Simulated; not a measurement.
# Mn2Ni, PBE with spin-orbit coupling: a self-consistent calculation at fixed positions

Program: an electronic-structure code (development build), plane waves with its own PAW datasets. The cell is a known structure type with other elements put in, at an estimated volume. It was generated, and needn't be a real material.

## Input

Lengths are in Å, energies in eV and positions fractional. Keys for the starting density, mixing and convergence are left out.

```yaml
crystal:
  lattice:
    - [2.56930367, 0.0, 0.0]
    - [-1.28465184, 2.22508225, 0.0]
    - [0.0, 0.0, 6.29335518]
  atoms:
    - { symbol: Mn, position: [0.0, 0.0, 0.0], spin: 3.06, spin_axis: [0.0, 0.0, 1.0] }
    - { symbol: Ni, position: [0.333333333, 0.666666667, 0.333333333], spin: 1.36, spin_axis: [0.86603, 0.0, -0.5] }
    - { symbol: Mn, position: [0.666666667, 0.333333333, 0.666666667], spin: 3.06, spin_axis: [-0.86603, 0.0, -0.5] }
kpoints:
  mp_grid: { grid: [8, 8, 3], shift: [0.0, 0.0, 0.0] }
magnetization:
  noncollinear: true
  spin_orbit: true
scf:
  occupations: { method: fermi_dirac }
hamiltonian:
  pseudopotentials: { kind: paw_fr }
  xc: pbe
basis:
  ecutwfc: 420
```

## Result

The moments were held by a constraint that the input above leaves out: spin_locking {"lock_directions": true}.

- Free energy: -13637.6975 eV per cell, -4545.8992 eV per atom (its zero depends on the PAW datasets)
- Energy extrapolated to zero smearing: -13637.6288 eV per cell
- Valence electrons: 48
- k-points at the start of the run: 192
- Spin: spinor wavefunctions
- Total spin moment of the cell: about (-1.6, 0.0, 0.9) μB

Electrons near each atom are the smooth valence density's integral over a sphere (radii in Å: Mn 1.40, Ni 1.38). The spheres may overlap, only waves up to 11 Å⁻¹ are summed, and the values aren't ionic charges. The spin moments are the program's own, under a smooth weight round each atom that overlaps its neighbours', so an atom can show some of a neighbour's spin and they needn't add up to the total.

| Atom | Electrons | Spin moment (x, y, z), μB |
|---|---|---|
| Mn 1 | 14.81 | -0.01, 0.00, 1.75 |
| Ni 2 | 17.87 | -0.02, 0.00, 0.01 |
| Mn 3 | 14.81 | -1.52, 0.00, -0.86 |

Long-wave Fourier components of the smooth valence density, as its integral over the cell times exp(-iG·r), in electrons:

| h k l | d, Å | Re | Im |
|---|---|---|---|
| 0 0 1 | 6.293 | -1.55 | -2.68 |
| 0 0 2 | 3.147 | -1.62 | 2.81 |
| 1 -1 0 | 2.225 | -1.55 | 2.68 |
| 0 1 0 | 2.225 | -1.55 | 2.68 |
| 1 0 0 | 2.225 | -1.55 | -2.68 |
| 1 -1 1 | 2.098 | 26.4 | 0.00 |
| 1 -1 -1 | 2.098 | -1.53 | -2.65 |
| 0 1 1 | 2.098 | 26.4 | 0.00 |
| 0 1 -1 | 2.098 | -1.53 | -2.65 |
| 1 0 1 | 2.098 | -1.53 | 2.65 |
| 1 0 -1 | 2.098 | 26.4 | 0.00 |
| 0 0 3 | 2.098 | 26.5 | 0.00 |
| 1 -1 2 | 1.817 | -1.43 | -2.48 |
| 1 -1 -2 | 1.817 | 23.0 | 0.00 |
